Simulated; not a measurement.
# NaScTe2, HSE06: a self-consistent calculation at fixed positions

Program: an electronic-structure code (development build), plane waves with its own PAW datasets. The cell is strained, with displaced atoms. It was generated, and needn't be a real material.

## Input

Lengths are in Å, energies in eV and positions fractional. Keys for the starting density, mixing and convergence are left out.

```yaml
crystal:
  lattice:
    - [4.135902, -0.00839, -0.03175]
    - [-2.075217, 3.590303, -0.024353]
    - [-2.126865, 1.116915, 7.429376]
  atoms:
    - { symbol: Na, position: [0.981514, 0.950563, 0.044627] }
    - { symbol: Sc, position: [0.558245, 0.526083, 0.484468] }
    - { symbol: Te, position: [0.219059, 0.748636, 0.738504] }
    - { symbol: Te, position: [0.760965, 0.246339, 0.252526] }
kpoints:
  mp_grid: { grid: [3, 3, 2], shift: [0, 0, 0] }
magnetization:
  spin_polarized: false
scf:
  occupations: { method: fermi_dirac }
hamiltonian:
  pseudopotentials: { kind: paw }
  xc: hse06
basis:
  ecutwfc: 420
```

## Result

The hybrid ran on the mesh above. Its free energy and density were then corrected to a 5×5×3 mesh, by adding the change that a PBE run showed between the two meshes.

- Free energy: -17596.1091 eV per cell, -4399.0273 eV per atom (its zero depends on the PAW datasets)
- Valence electrons: 52
- k-points at the start of the run: 10
- Spin: not polarised

Electrons near each atom are the smooth valence density's integral over a sphere (radii in Å: Na 1.40, Sc 1.40, Te 1.40). The spheres may overlap, only waves up to 11 Å⁻¹ are summed, and the values aren't ionic charges.

| Atom | Electrons |
|---|---|
| Na 1 | 8.36 |
| Sc 2 | 9.31 |
| Te 3 | 14.20 |
| Te 4 | 14.32 |

Long-wave Fourier components of the smooth valence density, as its integral over the cell times exp(-iG·r), in electrons:

| h k l | d, Å | Re | Im |
|---|---|---|---|
| 0 0 1 | 7.425 | -2.92 | -3.24 |
| 0 0 2 | 3.712 | -9.01 | -3.71 |
| 0 1 0 | 3.552 | -0.07 | 3.30 |
| 1 -1 -1 | 3.545 | -1.73 | 2.64 |
| 1 0 0 | 3.517 | 3.30 | 3.54 |
| 1 0 -1 | 3.429 | -8.40 | -1.12 |
| 1 -1 0 | 3.414 | -7.20 | -3.74 |
| 0 1 1 | 3.391 | -7.08 | -1.18 |
| 0 1 -1 | 3.046 | 30.7 | 1.86 |
| 1 -1 -2 | 3.020 | 30.9 | -0.21 |
| 1 0 1 | 2.976 | 30.7 | -1.04 |
| 1 0 -2 | 2.822 | -0.69 | 7.24 |
| 1 -1 1 | 2.792 | 3.17 | -2.05 |
| 0 1 2 | 2.763 | 1.90 | -1.63 |

This state isn't known to be the ground state.
